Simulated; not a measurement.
# Nd4Sb4Au4, a composed functional: a self-consistent calculation at fixed positions

Program: an electronic-structure code (development build), plane waves with its own PAW datasets. The cell matches entry 4123310 of the Crystallography Open Database, at 1.039 times its volume per atom.

## Input

Lengths are in Å, energies in eV and positions fractional. Keys for the starting density, mixing and convergence are left out.

```yaml
crystal:
  lattice:
    - [4.63945988, 0.0, 0.0]
    - [-2.31973501, 4.01788776, 0.0]
    - [0.0, 0.0, 16.69134032]
  atoms:
    - { symbol: Nd, position: [0.0, 0.0, 0.0] }
    - { symbol: Nd, position: [0.0, 0.0, 0.5] }
    - { symbol: Sb, position: [0.33333, 0.66667, 0.10958] }
    - { symbol: Sb, position: [0.66667, 0.33333, 0.60958] }
    - { symbol: Sb, position: [0.33333, 0.66667, 0.39042] }
    - { symbol: Sb, position: [0.66667, 0.33333, 0.89042] }
    - { symbol: Au, position: [0.33333, 0.66667, 0.65955] }
    - { symbol: Au, position: [0.66667, 0.33333, 0.15955] }
    - { symbol: Au, position: [0.33333, 0.66667, 0.84045] }
    - { symbol: Au, position: [0.66667, 0.33333, 0.34045] }
    - { symbol: Nd, position: [0.0, 0.0, 0.25] }
    - { symbol: Nd, position: [0.0, 0.0, 0.75] }
kpoints:
  mp_grid: { grid: [5, 5, 1], shift: [0.0, 0.0, 0.5] }
magnetization:
  spin_polarized: false
scf:
  occupations: { method: cold, width: 0.1037 }
hamiltonian:
  pseudopotentials: { kind: paw }
  xc: { exchange: r2scan, correlation: pbesol }
basis:
  ecutwfc: 500
```

## Result

- Free energy: -108166.3613 eV per cell, -9013.8634 eV per atom (its zero depends on the PAW datasets)
- Energy extrapolated to zero smearing: -108166.3599 eV per cell
- Valence electrons: 192
- k-points at the start of the run: 13 (the crystal's symmetry wasn't imposed)
- Spin: not polarised

Electrons near each atom are the smooth valence density's integral over a sphere (radii in Å: Nd 1.40, Sb 1.40, Au 1.40). The spheres may overlap, only waves up to 11 Å⁻¹ are summed, and the values aren't ionic charges.

| Atom | Electrons |
|---|---|
| Nd 1 | 11.48 |
| Nd 2 | 11.48 |
| Sb 3 | 13.25 |
| Sb 4 | 13.25 |
| Sb 5 | 13.25 |
| Sb 6 | 13.25 |
| Au 7 | 17.95 |
| Au 8 | 17.95 |
| Au 9 | 17.95 |
| Au 10 | 17.95 |
| Nd 11 | 11.50 |
| Nd 12 | 11.50 |

Long-wave Fourier components of the smooth valence density, as its integral over the cell times exp(-iG·r), in electrons:

| h k l | d, Å | Re | Im |
|---|---|---|---|
| 0 0 2 | 8.346 | -19.3 | 0.00 |
| 0 0 4 | 4.173 | -42.7 | 0.00 |
| 1 -1 0 | 4.018 | -15.7 | 0.00 |
| 0 1 0 | 4.018 | -15.7 | 0.00 |
| 1 0 0 | 4.018 | -15.7 | 0.00 |
| 1 -1 1 | 3.906 | -17.8 | 0.00 |
| 1 -1 -1 | 3.906 | 17.8 | 0.00 |
| 0 1 1 | 3.906 | -17.8 | 0.00 |
| 0 1 -1 | 3.906 | 17.8 | 0.00 |
| 1 0 1 | 3.906 | 17.8 | 0.00 |
| 1 0 -1 | 3.906 | -17.8 | 0.00 |
| 1 -1 2 | 3.620 | 7.40 | 0.00 |
| 1 -1 -2 | 3.620 | 7.40 | 0.00 |
| 0 1 2 | 3.620 | 7.40 | 0.00 |

This state isn't known to be the ground state.
